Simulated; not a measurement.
# Cu5Sr, r2SCAN: a self-consistent calculation at fixed positions

Program: an electronic-structure code (development build), plane waves with its own PAW datasets. The cell is strained, with displaced atoms. It was generated, and needn't be a real material.

## Input

Lengths are in Å, energies in eV and positions fractional. Keys for the starting density, mixing and convergence are left out.

```yaml
crystal:
  lattice:
    - [5.402967, 0.094139, 0.136349]
    - [-2.619957, 4.397364, -0.119193]
    - [0.105171, -0.04544, 3.941525]
  atoms:
    - { symbol: Cu, position: [0.330882, 0.68565, 0.951084] }
    - { symbol: Cu, position: [0.663173, 0.320712, 0.038069] }
    - { symbol: Sr, position: [0.971754, 0.973296, 0.974777] }
    - { symbol: Cu, position: [0.463203, 0.92493, 0.49502] }
    - { symbol: Cu, position: [0.461338, 0.500608, 0.576124] }
    - { symbol: Cu, position: [0.992049, 0.481904, 0.547632] }
kpoints:
  mp_grid: { grid: [4, 4, 5], shift: [0.0, 0.5, 0.0] }
magnetization:
  spin_polarized: false
scf:
  occupations: { method: methfessel_paxton, width: 0.0436 }
  lower_state_search: "off"
hamiltonian:
  pseudopotentials: { kind: paw }
  xc: r2scan
basis:
  ecutwfc: 500
```

## Result

- Free energy: -36709.6797 eV per cell, -6118.2800 eV per atom (its zero depends on the PAW datasets)
- Energy extrapolated to zero smearing: -36709.6796 eV per cell
- Valence electrons: 105
- k-points at the start of the run: 40
- Spin: not polarised

Electrons near each atom are the smooth valence density's integral over a sphere (radii in Å: Cu 1.40, Sr 1.40). The spheres may overlap, only waves up to 11 Å⁻¹ are summed, and the values aren't ionic charges.

| Atom | Electrons |
|---|---|
| Cu 1 | 19.30 |
| Cu 2 | 18.57 |
| Sr 3 | 8.12 |
| Cu 4 | 18.97 |
| Cu 5 | 19.06 |
| Cu 6 | 18.69 |

Long-wave Fourier components of the smooth valence density, as the integral over the cell of the density times exp(-iG·r), in electrons:

| h k l | d, Å | Re | Im |
|---|---|---|---|
| 1 0 0 | 4.688 | -26.2 | -6.17 |
| 1 -1 0 | 4.538 | -29.5 | 8.47 |
| 0 1 0 | 4.441 | -25.6 | 7.15 |
| 0 0 1 | 3.937 | -8.77 | 13.8 |
| 1 0 1 | 3.065 | 11.4 | 5.21 |
| 1 -1 1 | 3.061 | -4.37 | -5.80 |
| 0 1 -1 | 2.982 | 13.4 | 6.57 |
| 1 0 -1 | 2.967 | -4.76 | 7.94 |
| 0 1 1 | 2.911 | 0.05 | -15.2 |
| 1 -1 -1 | 2.894 | 11.8 | -10.7 |
| 2 -1 0 | 2.697 | 19.2 | -4.15 |
| 1 1 0 | 2.637 | 20.2 | -6.57 |
| 1 -2 0 | 2.556 | 20.0 | 4.02 |
| 2 0 0 | 2.344 | 25.7 | 13.5 |

This state isn't known to be the ground state.
